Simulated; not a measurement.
# B4Os4, PBE: a self-consistent calculation at fixed positions

Program: an electronic-structure code (development build), plane waves with its own PAW datasets. The cell is a known structure type with other elements put in, at an estimated volume. It was generated, and needn't be a real material.

## Input

Lengths are in Å, energies in eV and positions fractional. Keys for the starting density, mixing and convergence are left out.

```yaml
crystal:
  lattice:
    - [4.168105, 0.0, 0.0]
    - [0.0, 4.168105, 0.0]
    - [0.0, 0.0, 4.168105]
  atoms:
    - { symbol: B, position: [0.84, 0.84, 0.84] }
    - { symbol: B, position: [0.66, 0.16, 0.34] }
    - { symbol: B, position: [0.34, 0.66, 0.16] }
    - { symbol: B, position: [0.16, 0.34, 0.66] }
    - { symbol: Os, position: [0.14, 0.14, 0.14] }
    - { symbol: Os, position: [0.36, 0.86, 0.64] }
    - { symbol: Os, position: [0.64, 0.36, 0.86] }
    - { symbol: Os, position: [0.86, 0.64, 0.36] }
kpoints:
  mp_grid: { grid: [4, 4, 4], shift: [0.5, 0.5, 0.5] }
magnetization:
  spin_polarized: false
scf:
  occupations: { method: fermi_dirac, width: 0.0133 }
  lower_state_search: "off"
hamiltonian:
  pseudopotentials: { kind: paw }
  xc: pbe
basis:
  ecutwfc: 420
```

## Result

- Free energy: -46158.1490 eV per cell, -5769.7686 eV per atom (its zero depends on the PAW datasets)
- Energy extrapolated to zero smearing: -46158.1489 eV per cell
- Valence electrons: 76
- k-points at the start of the run: 4
- Spin: not polarised

Electrons near each atom are the smooth valence density's integral over a sphere (radii in Å: B 1.15, Os 1.40). The spheres may overlap, only waves up to 11 Å⁻¹ are summed, and the values aren't ionic charges.

| Atom | Electrons |
|---|---|
| B 1 | 3.42 |
| B 2 | 3.42 |
| B 3 | 3.42 |
| B 4 | 3.42 |
| Os 5 | 15.97 |
| Os 6 | 15.97 |
| Os 7 | 15.97 |
| Os 8 | 15.97 |

Long-wave Fourier components of the smooth valence density, as the integral over the cell of the density times exp(-iG·r), in electrons:

| h k l | d, Å | Re | Im |
|---|---|---|---|
| 0 1 1 | 2.947 | 0.00 | -15.1 |
| 0 1 -1 | 2.947 | 0.00 | -15.1 |
| 1 0 1 | 2.947 | 0.00 | -15.1 |
| 1 0 -1 | 2.947 | 0.00 | 15.1 |
| 1 1 0 | 2.947 | 0.00 | -15.1 |
| 1 -1 0 | 2.947 | 0.00 | -15.1 |
| 1 1 1 | 2.406 | 7.78 | 10.5 |
| 1 1 -1 | 2.406 | 7.78 | -10.5 |
| 1 -1 1 | 2.406 | 7.78 | -10.5 |
| 1 -1 -1 | 2.406 | 7.78 | 10.5 |
| 0 0 2 | 2.084 | -5.08 | 0.00 |
| 0 2 0 | 2.084 | -5.08 | 0.00 |
| 2 0 0 | 2.084 | -5.08 | 0.00 |
| 0 1 2 | 1.864 | 0.00 | -10.4 |

This state isn't known to be the ground state.
